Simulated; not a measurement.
# MoRh3, PBE: a self-consistent calculation at fixed positions

Program: an electronic-structure code (development build), plane waves with its own PAW datasets. The cell is a known structure type with other elements put in, at an estimated volume. It was generated, and needn't be a real material.

## Input

Lengths are in Å, energies in eV and positions fractional. Keys for the starting density, mixing and convergence are left out.

```yaml
crystal:
  lattice:
    - [3.639688, 0.0, 0.0]
    - [0.0, 3.639688, 0.0]
    - [0.0, 0.0, 3.639688]
  atoms:
    - { symbol: Mo, position: [0.0, 0.0, 0.0] }
    - { symbol: Rh, position: [0.0, 0.5, 0.5] }
    - { symbol: Rh, position: [0.5, 0.0, 0.5] }
    - { symbol: Rh, position: [0.5, 0.5, 0.0] }
kpoints:
  mp_grid: { grid: [5, 5, 5], shift: [0.0, 0.0, 0.0] }
magnetization:
  spin_polarized: false
scf:
  occupations: { method: fermi_dirac, width: 0.0462 }
  lower_state_search: "off"
hamiltonian:
  pseudopotentials: { kind: paw }
  xc: pbe
basis:
  ecutwfc: 420
```

## Result

- Free energy: -24163.7708 eV per cell, -6040.9427 eV per atom (its zero depends on the PAW datasets)
- Energy extrapolated to zero smearing: -24163.7649 eV per cell
- Valence electrons: 65
- k-points at the start of the run: 10
- Spin: not polarised

Electrons near each atom are the smooth valence density's integral over a sphere (radii in Å: Mo 1.40, Rh 1.40). The spheres may overlap, only waves up to 11 Å⁻¹ are summed, and the values aren't ionic charges.

| Atom | Electrons |
|---|---|
| Mo 1 | 13.32 |
| Rh 2 | 17.07 |
| Rh 3 | 17.07 |
| Rh 4 | 17.07 |

Long-wave Fourier components of the smooth valence density, as its integral over the cell times exp(-iG·r), in electrons:

| h k l | d, Å | Re | Im |
|---|---|---|---|
| 0 0 1 | 3.640 | -3.13 | 0.00 |
| 0 1 0 | 3.640 | -3.13 | 0.00 |
| 1 0 0 | 3.640 | -3.13 | 0.00 |
| 0 1 1 | 2.574 | -2.82 | 0.00 |
| 0 1 -1 | 2.574 | -2.82 | 0.00 |
| 1 0 1 | 2.574 | -2.82 | 0.00 |
| 1 0 -1 | 2.574 | -2.82 | 0.00 |
| 1 1 0 | 2.574 | -2.82 | 0.00 |
| 1 -1 0 | 2.574 | -2.82 | 0.00 |
| 1 1 1 | 2.101 | 26.1 | 0.00 |
| 1 1 -1 | 2.101 | 26.1 | 0.00 |
| 1 -1 1 | 2.101 | 26.1 | 0.00 |
| 1 -1 -1 | 2.101 | 26.1 | 0.00 |
| 0 0 2 | 1.820 | 20.6 | 0.00 |

This state isn't known to be the ground state.
